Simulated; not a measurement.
# Ca2Ti2O6, r2SCAN +U: a self-consistent calculation at fixed positions

Program: an electronic-structure code (development build), plane waves with its own PAW datasets. The cell matches entry 1011211 of the Crystallography Open Database, at 1.031 times its volume per atom.

## Input

Lengths are in Å, energies in eV and positions fractional. Keys for the starting density, mixing and convergence are left out.

```yaml
crystal:
  lattice:
    - [7.6666206, 0.0, 0.0]
    - [0.0, 3.8333103, 0.0]
    - [0.0, 0.0, 3.8333103]
  atoms:
    - { symbol: Ca, position: [0.0, 0.0, 0.0] }
    - { symbol: Ca, position: [0.5, 0.0, 0.0] }
    - { symbol: Ti, position: [0.25, 0.5, 0.5] }
    - { symbol: Ti, position: [0.75, 0.5, 0.5] }
    - { symbol: O, position: [0.25, 0.5, 0.0] }
    - { symbol: O, position: [0.75, 0.5, 0.0] }
    - { symbol: O, position: [0.0, 0.5, 0.5] }
    - { symbol: O, position: [0.5, 0.5, 0.5] }
    - { symbol: O, position: [0.25, 0.0, 0.5] }
    - { symbol: O, position: [0.75, 0.0, 0.5] }
kpoints:
  mp_grid: { grid: [3, 5, 5], shift: [0.5, 0.5, 0.5] }
magnetization:
  spin_polarized: true
scf:
  occupations: { method: fermi_dirac }
hamiltonian:
  pseudopotentials: { kind: paw }
  xc: r2scan
  hubbard: { projectors: atomic, sites: [{ species: Ti, l: d, u_eff: 2.52 }] }
basis:
  ecutwfc: 500
```

## Result

- Free energy: -12076.0662 eV per cell, -1207.6066 eV per atom (its zero depends on the PAW datasets)
- Energy extrapolated to zero smearing: -12076.0662 eV per cell
- Valence electrons: 80
- k-points at the start of the run: 12
- Spin: collinear, with every site's spin moment under 0.01 μB

Electrons near each atom are the smooth valence density's integral over a sphere (radii in Å: Ca 1.40, Ti 1.40, O 0.95). The spheres may overlap, only waves up to 11 Å⁻¹ are summed, and the values aren't ionic charges.

| Atom | Electrons |
|---|---|
| Ca 1 | 8.35 |
| Ca 2 | 8.35 |
| Ti 3 | 12.33 |
| Ti 4 | 12.33 |
| O 5 | 5.81 |
| O 6 | 5.81 |
| O 7 | 5.81 |
| O 8 | 5.81 |
| O 9 | 5.81 |
| O 10 | 5.81 |

Long-wave Fourier components of the smooth valence density, as its integral over the cell times exp(-iG·r), in electrons:

| h k l | d, Å | Re | Im |
|---|---|---|---|
| 0 0 1 | 3.833 | -13.7 | 0.00 |
| 0 1 0 | 3.833 | -13.7 | 0.00 |
| 2 0 0 | 3.833 | -13.7 | 0.00 |
| 0 1 1 | 2.711 | 14.8 | 0.00 |
| 0 1 -1 | 2.711 | 14.8 | 0.00 |
| 2 0 1 | 2.711 | 14.8 | 0.00 |
| 2 0 -1 | 2.711 | 14.8 | 0.00 |
| 2 1 0 | 2.711 | 14.8 | 0.00 |
| 2 -1 0 | 2.711 | 14.8 | 0.00 |
| 2 1 1 | 2.213 | 18.4 | 0.00 |
| 2 1 -1 | 2.213 | 18.4 | 0.00 |
| 2 -1 1 | 2.213 | 18.4 | 0.00 |
| 2 -1 -1 | 2.213 | 18.4 | 0.00 |
| 0 0 2 | 1.917 | 33.0 | 0.00 |

This state isn't known to be the ground state.
